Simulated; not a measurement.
# O6Cr2Hg2, PBE +U: a self-consistent calculation at fixed positions

Program: an electronic-structure code (development build), plane waves with its own PAW datasets. The cell is a known structure type with other elements put in, at an estimated volume. It was generated, and needn't be a real material.

## Input

Lengths are in Å, energies in eV and positions fractional. Keys for the starting density, mixing and convergence are left out.

```yaml
crystal:
  lattice:
    - [2.662678, 4.611892, 0.0]
    - [-2.662678, 4.611892, 0.0]
    - [-2.662678, 1.537294, 4.490198]
  atoms:
    - { symbol: O, position: [0.665, 0.085, 0.75] }
    - { symbol: O, position: [0.25, 0.915, 0.75] }
    - { symbol: O, position: [0.835, 0.5, 0.75] }
    - { symbol: O, position: [0.75, 0.085, 0.25] }
    - { symbol: O, position: [0.335, 0.915, 0.25] }
    - { symbol: O, position: [0.165, 0.5, 0.25] }
    - { symbol: Cr, position: [0.0, 0.0, 0.0] }
    - { symbol: Cr, position: [0.5, 0.0, 0.5] }
    - { symbol: Hg, position: [0.25, 0.5, 0.75] }
    - { symbol: Hg, position: [0.75, 0.5, 0.25] }
kpoints:
  mp_grid: { grid: [4, 5, 4], shift: [0.0, 0.0, 0.5] }
magnetization:
  spin_polarized: true
scf:
  occupations: { method: fermi_dirac }
hamiltonian:
  pseudopotentials: { kind: paw }
  xc: pbe
  hubbard:
    projectors: all-electron-ortho-atomic
    sites:
      - { species: Cr, l: d, u_eff: 6.46 }
      - { species: O, l: p, u_eff: 2.38 }
    v: [{ species: [Cr, O], l: [d, p], v: 1.25, r_cut: 2.348 }]
basis:
  ecutwfc: 420
```

## Result

- Free energy: -37769.8175 eV per cell, -3776.9817 eV per atom (its zero depends on the PAW datasets)
- Energy extrapolated to zero smearing: -37769.7492 eV per cell
- Valence electrons: 104
- k-points at the start of the run: 40
- Spin: collinear
- Total spin moment of the cell: about 4.0 μB

Electrons near each atom are the smooth valence density's integral over a sphere (radii in Å: O 0.95, Cr 1.40, Hg 1.40). The spheres may overlap, only waves up to 11 Å⁻¹ are summed, and the values aren't ionic charges. The spin moments are the program's own, from other spheres that don't overlap.

| Atom | Electrons | Spin moment, μB |
|---|---|---|
| O 1 | 5.68 | -0.24 |
| O 2 | 5.68 | -0.24 |
| O 3 | 5.68 | -0.24 |
| O 4 | 5.68 | -0.24 |
| O 5 | 5.68 | -0.24 |
| O 6 | 5.68 | -0.24 |
| Cr 7 | 14.16 | 2.28 |
| Cr 8 | 14.16 | 2.28 |
| Hg 9 | 18.51 | -0.04 |
| Hg 10 | 18.51 | -0.04 |

Long-wave Fourier components of the smooth valence density, as its integral over the cell times exp(-iG·r), in electrons:

| h k l | d, Å | Re | Im |
|---|---|---|---|
| 1 0 -1 | 3.805 | -1.07 | 0.00 |
| 0 1 0 | 3.805 | -1.08 | 0.00 |
| 1 1 1 | 3.805 | -1.07 | 0.00 |
| 0 1 2 | 2.720 | 34.0 | 0.00 |
| 1 0 1 | 2.720 | 34.0 | 0.00 |
| 1 1 -1 | 2.720 | 34.0 | 0.00 |
| 1 -1 -1 | 2.663 | 29.2 | 0.00 |
| 1 2 1 | 2.663 | 29.2 | 0.00 |
| 2 1 0 | 2.663 | 29.2 | 0.00 |
| 1 2 2 | 2.290 | -13.5 | 0.00 |
| 1 -1 0 | 2.290 | -13.5 | 0.00 |
| 1 -1 -2 | 2.290 | 13.5 | 0.00 |
| 2 1 -1 | 2.290 | -13.5 | 0.00 |
| 1 2 0 | 2.290 | 13.5 | 0.00 |

This state isn't known to be the ground state.
